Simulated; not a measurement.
# Al4Hg2Se8Cl2Li2O4H8, r2SCAN: a self-consistent calculation at fixed positions

Program: an electronic-structure code (development build), plane waves with its own PAW datasets. The cell is a stack of two films. It was generated, and needn't be a real material.

## Input

Lengths are in Å, energies in eV and positions fractional. Keys for the starting density, mixing and convergence are left out.

```yaml
crystal:
  lattice:
    - [5.5121, -0.025582, -0.01695]
    - [2.726372, 5.984917, -0.005218]
    - [-0.052045, 0.00923, 17.139057]
  atoms:
    - { symbol: Al, position: [0.291308, 0.349395, 0.156109] }
    - { symbol: Al, position: [0.072865, 0.776358, 0.481939] }
    - { symbol: Hg, position: [0.980359, 0.961781, 0.235444] }
    - { symbol: Hg, position: [0.757905, 0.412473, 0.562678] }
    - { symbol: Se, position: [0.528223, 0.427758, 0.044499] }
    - { symbol: Se, position: [0.306348, 0.864251, 0.369867] }
    - { symbol: Se, position: [0.205933, 0.060409, 0.102374] }
    - { symbol: Se, position: [0.982368, 0.498372, 0.427531] }
    - { symbol: Se, position: [0.869704, 0.612579, 0.199951] }
    - { symbol: Se, position: [0.662443, 0.068754, 0.522137] }
    - { symbol: Se, position: [0.553881, 0.291509, 0.284602] }
    - { symbol: Se, position: [0.335351, 0.733386, 0.609915] }
    - { symbol: Al, position: [0.602971, 0.742911, 0.073793] }
    - { symbol: Al, position: [0.368147, 0.179415, 0.399363] }
    - { symbol: Cl, position: [0.296993, 0.67271, 0.732941] }
    - { symbol: Cl, position: [0.751341, 0.682863, 0.899192] }
    - { symbol: Li, position: [0.336985, 0.047542, 0.812231] }
    - { symbol: Li, position: [0.715828, 0.309663, 0.821692] }
    - { symbol: O, position: [0.028238, 0.291424, 0.75378] }
    - { symbol: O, position: [0.024867, 0.050452, 0.881441] }
    - { symbol: O, position: [0.660926, 0.061042, 0.751631] }
    - { symbol: O, position: [0.39179, 0.29884, 0.881766] }
    - { symbol: H, position: [0.026776, 0.450815, 0.75922] }
    - { symbol: H, position: [0.040229, 0.903718, 0.87073] }
    - { symbol: H, position: [0.845635, 0.967103, 0.754212] }
    - { symbol: H, position: [0.203727, 0.413409, 0.878978] }
    - { symbol: H, position: [0.639088, 0.133469, 0.707477] }
    - { symbol: H, position: [0.42228, 0.217109, 0.930509] }
    - { symbol: H, position: [0.018875, 0.280842, 0.700629] }
    - { symbol: H, position: [0.037673, 0.071674, 0.93019] }
kpoints:
  mp_grid: { grid: [4, 3, 1], shift: [0.0, 0.5, 0.5] }
magnetization:
  spin_polarized: false
scf:
  occupations: { method: fermi_dirac }
  lower_state_search: "off"
hamiltonian:
  pseudopotentials: { kind: paw }
  xc: r2scan
basis:
  ecutwfc: 500
```

## Result

- Free energy: -78635.6265 eV per cell, -2621.1876 eV per atom (its zero depends on the PAW datasets)
- Energy extrapolated to zero smearing: -78635.5409 eV per cell
- Valence electrons: 232
- k-points at the start of the run: 7
- Spin: not polarised

Electrons near each atom are the smooth valence density's integral over a sphere (radii in Å: Al 1.40, Hg 1.40, Se 1.40, Cl 1.28, Li 1.40, O 0.95, H 0.66). The spheres may overlap, only waves up to 11 Å⁻¹ are summed, and the values aren't ionic charges.

| Atom | Electrons |
|---|---|
| Al 1 | 2.14 |
| Al 2 | 2.20 |
| Hg 3 | 18.54 |
| Hg 4 | 18.60 |
| Se 5 | 15.13 |
| Se 6 | 15.13 |
| Se 7 | 15.16 |
| Se 8 | 15.20 |
| Se 9 | 15.07 |
| Se 10 | 15.12 |
| Se 11 | 15.09 |
| Se 12 | 15.18 |
| Al 13 | 1.98 |
| Al 14 | 2.23 |
| Cl 15 | 6.33 |
| Cl 16 | 6.17 |
| Li 17 | 2.95 |
| Li 18 | 2.96 |
| O 19 | 6.02 |
| O 20 | 6.16 |
| O 21 | 6.13 |
| O 22 | 6.01 |
| H 23 | 0.85 |
| H 24 | 1.08 |
| H 25 | 1.09 |
| H 26 | 0.95 |
| H 27 | 1.32 |
| H 28 | 1.03 |
| H 29 | 1.19 |
| H 30 | 1.39 |

Long-wave Fourier components of the smooth valence density, as its integral over the cell times exp(-iG·r), in electrons:

| h k l | d, Å | Re | Im |
|---|---|---|---|
| 0 0 1 | 17.139 | -22.1 | -26.0 |
| 0 0 2 | 8.569 | -5.41 | -11.8 |
| 0 1 0 | 5.997 | -0.76 | -11.3 |
| 0 0 3 | 5.713 | -22.2 | 15.6 |
| 0 1 1 | 5.663 | 10.9 | -19.0 |
| 0 1 -1 | 5.659 | 1.03 | -3.13 |
| 1 0 0 | 5.027 | -0.09 | 8.09 |
| 1 1 0 | 4.990 | 30.9 | -11.7 |
| 0 1 2 | 4.916 | -14.5 | -0.31 |
| 0 1 -2 | 4.911 | -25.7 | -14.2 |
| 1 0 -1 | 4.831 | 0.34 | 1.53 |
| 1 0 1 | 4.816 | -1.90 | -29.0 |
| 1 1 -1 | 4.798 | -8.72 | 0.34 |
| 1 1 1 | 4.785 | 2.23 | 4.30 |

This state isn't known to be the ground state.
